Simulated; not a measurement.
# N2, r2SCAN: a self-consistent calculation at fixed positions

Program: an electronic-structure code (development build), plane waves with its own PAW datasets. The system is an isolated atom, molecule or cluster in a periodic box.

## Input

Lengths are in Å, energies in eV and positions fractional. Keys for the starting density, mixing and convergence are left out.

```yaml
crystal:
  lattice:
    - [12.190087, 0.0, 0.0]
    - [0.0, 12.190087, 0.0]
    - [0.0, 0.0, 12.190087]
  atoms:
    - { symbol: "N", position: [0.5, 0.5, 0.44028035], spin: 1.0 }
    - { symbol: "N", position: [0.5, 0.5, 0.55971965], spin: 1.0 }
kpoints:
  mp_grid: { grid: [1, 1, 1], shift: [0.0, 0.0, 0.0] }
magnetization:
  spin_polarized: true
scf:
  occupations: { method: fermi_dirac }
hamiltonian:
  pseudopotentials: { kind: paw }
  xc: r2scan
basis:
  ecutwfc: 500
```

## Result

- Free energy: -765.0901 eV per cell, -382.5450 eV per atom (its zero depends on the PAW datasets)
- Energy extrapolated to zero smearing: -765.0901 eV per cell
- Valence electrons: 10
- k-points at the start of the run: 1 (the crystal's symmetry wasn't imposed)
- Spin: collinear
- Total spin moment of the cell: about 0.0 μB

Electrons near each atom are the smooth valence density's integral over a sphere (radii in Å: N 1.02). The spheres may overlap, only waves up to 11 Å⁻¹ are summed, and the values aren't ionic charges. The spin moments are the program's own, from other spheres that don't overlap.

| Atom | Electrons | Spin moment, μB |
|---|---|---|
| N 1 | 4.50 | 0.48 |
| N 2 | 4.50 | -0.48 |

Long-wave Fourier components of the smooth valence density, as its integral over the cell times exp(-iG·r), in electrons:

| h k l | d, Å | Re | Im |
|---|---|---|---|
| 0 0 1 | 12.190 | -9.01 | 0.00 |
| 0 1 0 | 12.190 | -9.70 | 0.00 |
| 1 0 0 | 12.190 | -9.70 | 0.00 |
| 0 1 1 | 8.620 | 8.75 | 0.00 |
| 0 1 -1 | 8.620 | 8.75 | 0.00 |
| 1 0 1 | 8.620 | 8.75 | 0.00 |
| 1 0 -1 | 8.620 | 8.75 | 0.00 |
| 1 1 0 | 8.620 | 9.42 | 0.00 |
| 1 -1 0 | 8.620 | 9.42 | 0.00 |
| 1 1 1 | 7.038 | -8.50 | 0.00 |
| 1 1 -1 | 7.038 | -8.50 | 0.00 |
| 1 -1 1 | 7.038 | -8.50 | 0.00 |
| 1 -1 -1 | 7.038 | -8.50 | 0.00 |
| 0 0 2 | 6.095 | 6.45 | 0.00 |

This state isn't known to be the ground state.
